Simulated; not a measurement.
# Sr2Hg2Si2S8, a composed functional: a self-consistent calculation at fixed positions

Program: an electronic-structure code (development build), plane waves with its own PAW datasets. The cell is a known structure type with other elements put in, then strained and with its atoms displaced. It was generated, and needn't be a real material.

## Input

Lengths are in Å, energies in eV and positions fractional. Keys for the starting density, mixing and convergence are left out.

```yaml
crystal:
  lattice:
    - [-10.392403, 0.039525, -0.105293]
    - [0.052134, -5.123648, 3.241716]
    - [0.013097, 5.107034, 3.21523]
  atoms:
    - { symbol: Sr, position: [0.999286, 0.004591, 0.014418] }
    - { symbol: Sr, position: [0.508998, 0.968585, 0.978973] }
    - { symbol: Hg, position: [0.26152, 0.601212, 0.270854] }
    - { symbol: Hg, position: [0.752768, 0.283274, 0.610161] }
    - { symbol: Si, position: [0.242105, 0.275469, 0.697084] }
    - { symbol: Si, position: [0.749973, 0.721776, 0.281467] }
    - { symbol: S, position: [0.576026, 0.928415, 0.490147] }
    - { symbol: S, position: [0.424861, 0.442629, 0.898992] }
    - { symbol: S, position: [0.910174, 0.905318, 0.441291] }
    - { symbol: S, position: [0.08671, 0.468548, 0.914403] }
    - { symbol: S, position: [0.249931, 0.945851, 0.71569] }
    - { symbol: S, position: [0.746721, 0.735606, 0.91701] }
    - { symbol: S, position: [0.257224, 0.177503, 0.331239] }
    - { symbol: S, position: [0.747411, 0.312977, 0.167802] }
kpoints:
  mp_grid: { grid: [2, 4, 4], shift: [0.0, 0.5, 0.0] }
magnetization:
  spin_polarized: false
scf:
  occupations: { method: fermi_dirac }
  lower_state_search: "off"
hamiltonian:
  pseudopotentials: { kind: paw }
  xc: { exchange: { pbe: 0.42, rpbe: 0.58 }, correlation: pbe }
basis:
  ecutwfc: 420
```

## Result

- Free energy: -43260.6528 eV per cell, -3090.0466 eV per atom (its zero depends on the PAW datasets)
- Energy extrapolated to zero smearing: -43260.6527 eV per cell
- Valence electrons: 116
- k-points at the start of the run: 16
- Spin: not polarised

Electrons near each atom are the smooth valence density's integral over a sphere (radii in Å: Sr 1.40, Hg 1.40, Si 1.40, S 1.32). The spheres may overlap, only waves up to 11 Å⁻¹ are summed, and the values aren't ionic charges.

| Atom | Electrons |
|---|---|
| Sr 1 | 7.97 |
| Sr 2 | 8.02 |
| Hg 3 | 18.49 |
| Hg 4 | 18.49 |
| Si 5 | 4.28 |
| Si 6 | 3.91 |
| S 7 | 5.33 |
| S 8 | 5.35 |
| S 9 | 5.54 |
| S 10 | 5.43 |
| S 11 | 5.51 |
| S 12 | 5.42 |
| S 13 | 5.49 |
| S 14 | 5.33 |

Long-wave Fourier components of the smooth valence density, as its integral over the cell times exp(-iG·r), in electrons:

| h k l | d, Å | Re | Im |
|---|---|---|---|
| 1 0 0 | 10.391 | -1.81 | 0.71 |
| 0 1 0 | 5.472 | 0.04 | -5.54 |
| 0 0 1 | 5.447 | -0.02 | -3.79 |
| 2 0 0 | 5.195 | -32.9 | 2.12 |
| 0 1 -1 | 5.115 | -15.6 | 1.11 |
| 1 -1 0 | 4.885 | -14.4 | 11.3 |
| 1 0 -1 | 4.851 | 17.2 | -7.02 |
| 1 1 0 | 4.800 | 15.4 | 8.36 |
| 1 0 1 | 4.799 | -16.3 | -9.81 |
| 1 -1 1 | 4.603 | 25.5 | 0.07 |
| 1 1 -1 | 4.576 | -24.7 | 3.89 |
| 2 -1 0 | 3.808 | 23.6 | -11.0 |
| 2 0 -1 | 3.784 | 19.6 | -9.81 |
| 2 0 1 | 3.735 | 25.8 | 5.63 |

This state isn't known to be the ground state.
